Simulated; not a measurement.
# Yb2Cl2O2, PBE0: a self-consistent calculation at fixed positions

Program: an electronic-structure code (development build), plane waves with its own PAW datasets. The cell is a known structure type with other elements put in, at an estimated volume. It was generated, and needn't be a real material.

## Input

Lengths are in Å, energies in eV and positions fractional. Keys for the starting density, mixing and convergence are left out.

```yaml
crystal:
  lattice:
    - [3.647367, 0.0, 0.0]
    - [0.0, 3.647367, 0.0]
    - [0.0, 0.0, 8.093848]
  atoms:
    - { symbol: Yb, position: [0.75, 0.75, 0.36724], spin: 1.0 }
    - { symbol: Yb, position: [0.25, 0.25, 0.63276], spin: 1.0 }
    - { symbol: Cl, position: [0.25, 0.25, 0.1718] }
    - { symbol: Cl, position: [0.75, 0.75, 0.8282] }
    - { symbol: O, position: [0.75, 0.25, 0.5] }
    - { symbol: O, position: [0.25, 0.75, 0.5] }
kpoints:
  mp_grid: { grid: [5, 5, 3], shift: [0, 0, 0] }
magnetization:
  spin_polarized: true
scf:
  occupations: { method: gaussian, width: 0.0374 }
hamiltonian:
  pseudopotentials: { kind: paw }
  xc: pbe0
basis:
  ecutwfc: 420
```

## Result

- Free energy: -30890.8241 eV per cell, -5148.4707 eV per atom (its zero depends on the PAW datasets)
- Energy extrapolated to zero smearing: -30890.8241 eV per cell
- Valence electrons: 74
- k-points at the start of the run: 12
- Spin: collinear
- Total spin moment of the cell: about 2.0 μB

Electrons near each atom are the smooth valence density's integral over a sphere (radii in Å: Yb 1.40, Cl 1.28, O 0.95). The spheres may overlap, only waves up to 11 Å⁻¹ are summed, and the values aren't ionic charges. The spin moments are the program's own, from other spheres that don't overlap.

| Atom | Electrons | Spin moment, μB |
|---|---|---|
| Yb 1 | 22.23 | 0.98 |
| Yb 2 | 22.23 | 0.98 |
| Cl 3 | 6.24 | 0.00 |
| Cl 4 | 6.24 | 0.00 |
| O 5 | 5.93 | 0.01 |
| O 6 | 5.93 | 0.01 |

Long-wave Fourier components of the smooth valence density, as the integral over the cell of the density times exp(-iG·r), in electrons:

| h k l | d, Å | Re | Im |
|---|---|---|---|
| 0 0 1 | 8.094 | -35.6 | 0.00 |
| 0 0 2 | 4.047 | 1.66 | 0.00 |
| 0 1 1 | 3.325 | 18.2 | 0.00 |
| 0 1 -1 | 3.325 | -18.2 | 0.00 |
| 1 0 1 | 3.325 | 18.2 | 0.00 |
| 1 0 -1 | 3.325 | -18.2 | 0.00 |
| 0 1 2 | 2.709 | -35.4 | 0.00 |
| 0 1 -2 | 2.709 | 35.4 | 0.00 |
| 1 0 2 | 2.709 | -35.4 | 0.00 |
| 1 0 -2 | 2.709 | 35.4 | 0.00 |
| 0 0 3 | 2.698 | 10.1 | 0.00 |
| 1 1 0 | 2.579 | -26.6 | 0.00 |
| 1 -1 0 | 2.579 | 26.6 | 0.00 |
| 1 1 1 | 2.457 | 8.90 | 0.00 |

This state isn't known to be the ground state.
